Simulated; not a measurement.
# N2Rb2Cd, a composed functional: a self-consistent calculation at fixed positions

Program: an electronic-structure code (development build), plane waves with its own PAW datasets. The cell is a known structure type with other elements put in, at an estimated volume. It was generated, and needn't be a real material.

## Input

Lengths are in Å, energies in eV and positions fractional. Keys for the starting density, mixing and convergence are left out.

```yaml
crystal:
  lattice:
    - [0.0, 4.11325, 0.0]
    - [4.11325, 0.0, 0.0]
    - [2.056625, 2.056625, -7.066226]
  atoms:
    - { symbol: "N", position: [0.138, 0.138, 0.724] }
    - { symbol: "N", position: [0.862, 0.862, 0.276] }
    - { symbol: Rb, position: [0.338, 0.338, 0.324] }
    - { symbol: Rb, position: [0.662, 0.662, 0.676] }
    - { symbol: Cd, position: [0.0, 0.0, 0.0] }
kpoints:
  mp_grid: { grid: [5, 5, 3], shift: [0.5, 0.5, 0.5] }
magnetization:
  spin_polarized: false
scf:
  occupations: { method: fermi_dirac }
  lower_state_search: "off"
hamiltonian:
  pseudopotentials: { kind: paw }
  xc: { exchange: r2scan, correlation: pbe }
basis:
  ecutwfc: 500
```

## Result

- Free energy: -15588.5819 eV per cell, -3117.7164 eV per atom (its zero depends on the PAW datasets)
- Energy extrapolated to zero smearing: -15588.5039 eV per cell
- Valence electrons: 48
- k-points at the start of the run: 24
- Spin: not polarised

Electrons near each atom are the smooth valence density's integral over a sphere (radii in Å: N 1.02, Rb 1.40, Cd 1.40). The spheres may overlap, only waves up to 11 Å⁻¹ are summed, and the values aren't ionic charges.

| Atom | Electrons |
|---|---|
| N 1 | 4.62 |
| N 2 | 4.62 |
| Rb 3 | 7.52 |
| Rb 4 | 7.52 |
| Cd 5 | 19.23 |

Long-wave Fourier components of the smooth valence density, as its integral over the cell times exp(-iG·r), in electrons:

| h k l | d, Å | Re | Im |
|---|---|---|---|
| 0 0 1 | 7.066 | 9.92 | 0.00 |
| 0 1 0 | 3.949 | 15.2 | 0.00 |
| 0 1 1 | 3.949 | 15.2 | 0.00 |
| 1 0 0 | 3.949 | 15.2 | 0.00 |
| 1 0 1 | 3.949 | 15.2 | 0.00 |
| 0 0 2 | 3.533 | 1.20 | 0.00 |
| 0 1 2 | 3.098 | 16.3 | 0.00 |
| 0 1 -1 | 3.098 | 16.3 | 0.00 |
| 1 0 2 | 3.098 | 16.3 | 0.00 |
| 1 0 -1 | 3.098 | 16.3 | 0.00 |
| 1 1 1 | 2.909 | 27.9 | 0.00 |
| 1 -1 0 | 2.909 | 27.9 | 0.00 |
| 1 1 0 | 2.690 | 8.13 | 0.00 |
| 1 1 2 | 2.690 | 8.13 | 0.00 |

This state isn't known to be the ground state.
